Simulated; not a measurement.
# Na4HgP2, PBE: a self-consistent calculation at fixed positions

Program: an electronic-structure code (development build), plane waves with its own PAW datasets. The cell is strained, with displaced atoms. It was generated, and needn't be a real material.

## Input

Lengths are in Å, energies in eV and positions fractional. Keys for the starting density, mixing and convergence are left out.

```yaml
crystal:
  lattice:
    - [4.979104, 0.027746, -0.058005]
    - [-2.465523, 4.350933, -0.014579]
    - [-0.114265, -2.995103, 8.565896]
  atoms:
    - { symbol: Na, position: [0.219309, 0.420838, 0.595704], spin: 0.1429 }
    - { symbol: Na, position: [0.717825, 0.52286, 0.384739], spin: 0.1429 }
    - { symbol: Hg, position: [0.962094, 0.024832, 0.028604], spin: 0.1429 }
    - { symbol: P, position: [0.076659, 0.190783, 0.301497], spin: 0.1429 }
    - { symbol: P, position: [0.952492, 0.802176, 0.710202], spin: 0.1429 }
    - { symbol: Na, position: [0.430182, 0.761555, 0.239612], spin: 0.1429 }
    - { symbol: Na, position: [0.612308, 0.178157, 0.789553], spin: 0.1429 }
kpoints:
  mp_grid: { grid: [4, 5, 2], shift: [0.0, 0.0, 0.0] }
magnetization:
  spin_polarized: true
scf:
  occupations: { method: fermi_dirac, width: 0.0962 }
hamiltonian:
  pseudopotentials: { kind: paw }
  xc: pbe
basis:
  ecutwfc: 420
total_charge: 1.0
```

## Result

- Free energy: -21275.9533 eV per cell, -3039.4219 eV per atom (its zero depends on the PAW datasets)
- Energy extrapolated to zero smearing: -21275.8977 eV per cell
- Valence electrons: 65
- k-points at the start of the run: 22
- Spin: collinear
- Total spin moment of the cell: about 0.5 μB

Electrons near each atom are the smooth valence density's integral over a sphere (radii in Å: Na 1.40, Hg 1.40, P 1.39). The spheres may overlap, only waves up to 11 Å⁻¹ are summed, and the values aren't ionic charges. The spin moments are the program's own, from other spheres that don't overlap.

| Atom | Electrons | Spin moment, μB |
|---|---|---|
| Na 1 | 8.33 | 0.00 |
| Na 2 | 8.30 | 0.00 |
| Hg 3 | 18.57 | 0.00 |
| P 4 | 4.47 | 0.01 |
| P 5 | 4.13 | 0.28 |
| Na 6 | 8.28 | 0.00 |
| Na 7 | 8.23 | 0.01 |

Long-wave Fourier components of the smooth valence density, as its integral over the cell times exp(-iG·r), in electrons:

| h k l | d, Å | Re | Im |
|---|---|---|---|
| 0 0 1 | 8.534 | 5.10 | -4.32 |
| 0 1 -1 | 4.316 | 15.9 | -2.16 |
| 0 0 2 | 4.267 | -1.21 | -1.96 |
| 1 0 0 | 4.262 | 8.41 | 4.78 |
| 1 -1 0 | 4.252 | 12.8 | 9.15 |
| 1 0 -1 | 4.152 | 11.7 | 4.76 |
| 0 1 0 | 4.106 | 7.09 | -4.12 |
| 1 -1 1 | 4.067 | 13.0 | -1.50 |
| 0 1 -2 | 3.639 | 3.80 | -0.22 |
| 1 -1 -1 | 3.589 | 1.34 | 10.4 |
| 1 0 1 | 3.546 | 10.3 | 5.49 |
| 1 0 -2 | 3.363 | 33.7 | 9.40 |
| 0 1 1 | 3.289 | 34.6 | 0.07 |
| 1 -1 2 | 3.278 | 33.8 | -2.90 |

This state isn't known to be the ground state.
